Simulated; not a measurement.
# Co2Ge2Bi2, a composed functional: a self-consistent calculation at fixed positions

Program: an electronic-structure code (development build), plane waves with its own PAW datasets. The cell is a known structure type with other elements put in, then strained and with its atoms displaced. It was generated, and needn't be a real material.

## Input

Lengths are in Å, energies in eV and positions fractional. Keys for the starting density, mixing and convergence are left out.

```yaml
crystal:
  lattice:
    - [4.222098, 0.065748, -0.000984]
    - [0.065748, 4.267855, -0.026707]
    - [-0.00162, -0.043967, 6.965633]
  atoms:
    - { symbol: Co, position: [0.998522, 0.064178, 0.995645] }
    - { symbol: Co, position: [0.518569, 0.470741, 0.993761] }
    - { symbol: Ge, position: [0.994608, 0.492452, 0.834098] }
    - { symbol: Ge, position: [0.489053, 0.070202, 0.173517] }
    - { symbol: Bi, position: [0.01577, 0.513431, 0.342179] }
    - { symbol: Bi, position: [0.50185, 0.027237, 0.641298] }
kpoints:
  mp_grid: { grid: [4, 4, 3], shift: [0.0, 0.5, 0.0] }
magnetization:
  spin_polarized: false
scf:
  occupations: { method: cold, width: 0.144 }
  lower_state_search: "off"
hamiltonian:
  pseudopotentials: { kind: paw }
  xc: { exchange: r2scan, correlation: pbesol }
basis:
  ecutwfc: 500
```

## Result

- Free energy: -43736.4400 eV per cell, -7289.4067 eV per atom (its zero depends on the PAW datasets)
- Energy extrapolated to zero smearing: -43736.4401 eV per cell
- Valence electrons: 92
- k-points at the start of the run: 24
- Spin: not polarised

Electrons near each atom are the smooth valence density's integral over a sphere (radii in Å: Co 1.39, Ge 1.40, Bi 1.40). The spheres may overlap, only waves up to 11 Å⁻¹ are summed, and the values aren't ionic charges.

| Atom | Electrons |
|---|---|
| Co 1 | 16.83 |
| Co 2 | 16.86 |
| Ge 3 | 13.22 |
| Ge 4 | 13.19 |
| Bi 5 | 12.70 |
| Bi 6 | 12.69 |

Long-wave Fourier components of the smooth valence density, as its integral over the cell times exp(-iG·r), in electrons:

| h k l | d, Å | Re | Im |
|---|---|---|---|
| 0 0 1 | 6.965 | 29.1 | -0.03 |
| 0 1 0 | 4.266 | -2.12 | -14.8 |
| 1 0 0 | 4.221 | 0.06 | 0.53 |
| 0 1 -1 | 3.659 | -1.07 | -6.91 |
| 0 1 1 | 3.618 | -3.96 | -12.7 |
| 1 0 -1 | 3.610 | 3.25 | -1.39 |
| 1 0 1 | 3.609 | -0.52 | 5.44 |
| 0 0 2 | 3.483 | 10.4 | 1.78 |
| 1 1 0 | 3.048 | -10.0 | 1.62 |
| 1 -1 0 | 2.955 | -9.82 | -4.38 |
| 1 1 -1 | 2.802 | 19.3 | -5.16 |
| 1 1 1 | 2.783 | 26.9 | -3.32 |
| 1 -1 1 | 2.729 | 19.3 | 0.32 |
| 0 1 -2 | 2.715 | 4.47 | 23.6 |

This state isn't known to be the ground state.
